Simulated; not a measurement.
# TlAlF4Cl, Hartree-Fock: a self-consistent calculation at fixed positions

Program: an electronic-structure code (development build), plane waves with its own PAW datasets. The cell is a crystal's, with a point defect. It was generated, and needn't be a real material.

## Input

Lengths are in Å, energies in eV and positions fractional. Keys for the starting density, mixing and convergence are left out.

```yaml
crystal:
  lattice:
    - [3.99537, 0.021434, 0.053517]
    - [0.021434, 4.097806, 0.038465]
    - [0.094433, 0.067873, 7.002141]
  atoms:
    - { symbol: Tl, position: [0.006324, 0.985159, 0.996692] }
    - { symbol: Al, position: [0.517113, 0.504671, 0.496295] }
    - { symbol: F, position: [0.498758, 0.994251, 0.499008] }
    - { symbol: F, position: [0.012361, 0.494914, 0.504947] }
    - { symbol: F, position: [0.519982, 0.523022, 0.207519] }
    - { symbol: F, position: [0.48829, 0.49884, 0.788386] }
    - { symbol: Cl, position: [0.103623, 0.985409, 0.626909] }
kpoints:
  mp_grid: { grid: [3, 3, 2], shift: [0, 0, 0] }
magnetization:
  spin_polarized: false
scf:
  occupations: { method: fermi_dirac }
hamiltonian:
  pseudopotentials: { kind: paw }
  xc: hf
total_charge: 1
basis:
  ecutwfc: 420
```

## Result

The hybrid ran on the mesh above. Its free energy and density were then corrected to a 5×5×3 mesh, by adding the change that a PBE run showed between the two meshes.

- Free energy: -16104.2624 eV per cell, -2300.6089 eV per atom (its zero depends on the PAW datasets)
- Valence electrons: 50
- k-points at the start of the run: 10
- Spin: not polarised

Electrons near each atom are the smooth valence density's integral over a sphere (radii in Å: Tl 1.40, Al 1.40, F 0.96, Cl 1.28). The spheres may overlap, only waves up to 11 Å⁻¹ are summed, and the values aren't ionic charges.

| Atom | Electrons |
|---|---|
| Tl 1 | 10.97 |
| Al 2 | 2.09 |
| F 3 | 6.82 |
| F 4 | 6.88 |
| F 5 | 6.75 |
| F 6 | 6.77 |
| Cl 7 | 6.14 |

Long-wave Fourier components of the smooth valence density, as its integral over the cell times exp(-iG·r), in electrons:

| h k l | d, Å | Re | Im |
|---|---|---|---|
| 0 0 1 | 6.999 | -4.74 | 4.68 |
| 0 1 0 | 4.097 | -0.33 | 2.15 |
| 1 0 0 | 3.994 | -0.74 | -3.22 |
| 0 1 1 | 3.565 | 3.57 | 3.39 |
| 1 0 1 | 3.510 | 6.04 | 4.55 |
| 0 1 -1 | 3.507 | 2.26 | -2.04 |
| 0 0 2 | 3.500 | 9.35 | -4.14 |
| 1 0 -1 | 3.430 | -0.15 | -0.73 |
| 1 1 0 | 2.875 | 9.45 | -2.35 |
| 1 -1 0 | 2.845 | 9.14 | -1.71 |
| 1 1 1 | 2.690 | 16.7 | 2.98 |
| 0 1 2 | 2.686 | 15.6 | -1.86 |
| 1 0 2 | 2.668 | 14.0 | -2.68 |
| 1 -1 1 | 2.642 | 18.4 | 1.26 |

This state isn't known to be the ground state.
